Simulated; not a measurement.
# AsS4Na3, PBEsol with spin-orbit coupling: a self-consistent calculation at fixed positions

Program: an electronic-structure code (development build), plane waves with its own PAW datasets. The cell is a known structure type with other elements put in, then strained and with its atoms displaced. It was generated, and needn't be a real material.

## Input

Lengths are in Å, energies in eV and positions fractional. Keys for the starting density, mixing and convergence are left out.

```yaml
crystal:
  lattice:
    - [-3.500356, 3.383985, 3.441266]
    - [3.408876, -3.563225, 3.529026]
    - [3.620875, 3.683744, -3.620506]
  atoms:
    - { symbol: As, position: [0.981682, 0.94663, 0.988128] }
    - { symbol: S, position: [0.408688, 0.382292, 0.393765] }
    - { symbol: S, position: [0.620806, 0.98961, 0.018672] }
    - { symbol: S, position: [0.981271, 0.980164, 0.64809] }
    - { symbol: S, position: [0.937465, 0.600621, 0.007851] }
    - { symbol: Na, position: [0.990356, 0.502051, 0.491092] }
    - { symbol: Na, position: [0.570787, 0.0476, 0.582185] }
    - { symbol: Na, position: [0.516036, 0.515798, 0.987397] }
kpoints:
  mp_grid: { grid: [4, 4, 4], shift: [0.5, 0.0, 0.5] }
magnetization:
  noncollinear: true
  spin_orbit: true
scf:
  occupations: { method: fermi_dirac }
hamiltonian:
  pseudopotentials: { kind: paw_fr }
  xc: pbesol
basis:
  ecutwfc: 420
```

## Result

- Free energy: -12785.1615 eV per cell, -1598.1452 eV per atom (its zero depends on the PAW datasets)
- Energy extrapolated to zero smearing: -12785.1601 eV per cell
- Valence electrons: 66
- k-points at the start of the run: 32
- Spin: spinor wavefunctions, with every site's spin moment under 0.01 μB

Electrons near each atom are the smooth valence density's integral over a sphere (radii in Å: As 1.40, S 1.32, Na 1.40). The spheres may overlap, only waves up to 11 Å⁻¹ are summed, and the values aren't ionic charges.

| Atom | Electrons |
|---|---|
| As 1 | 14.36 |
| S 2 | 5.12 |
| S 3 | 5.27 |
| S 4 | 5.31 |
| S 5 | 5.47 |
| Na 6 | 8.26 |
| Na 7 | 8.33 |
| Na 8 | 8.44 |

Long-wave Fourier components of the smooth valence density, as its integral over the cell times exp(-iG·r), in electrons:

| h k l | d, Å | Re | Im |
|---|---|---|---|
| 0 1 -1 | 5.086 | 7.68 | 2.10 |
| 0 0 1 | 5.064 | 8.52 | 5.00 |
| 1 0 -1 | 5.008 | 7.57 | 2.75 |
| 1 -1 0 | 4.898 | 8.09 | -3.45 |
| 0 1 0 | 4.885 | 5.65 | 3.10 |
| 1 0 0 | 4.836 | 6.83 | 8.88 |
| 1 -1 1 | 3.529 | 21.7 | -3.42 |
| 1 -1 -1 | 3.513 | 22.7 | -1.91 |
| 1 1 -1 | 3.481 | 20.8 | -2.24 |
| 0 1 -2 | 2.970 | -1.46 | 14.8 |
| 1 0 -2 | 2.949 | 1.68 | 3.99 |
| 1 1 -2 | 2.944 | -1.20 | 2.94 |
| 1 -2 1 | 2.877 | 1.41 | -2.70 |
| 0 2 -1 | 2.861 | 1.83 | -1.14 |

This state isn't known to be the ground state.
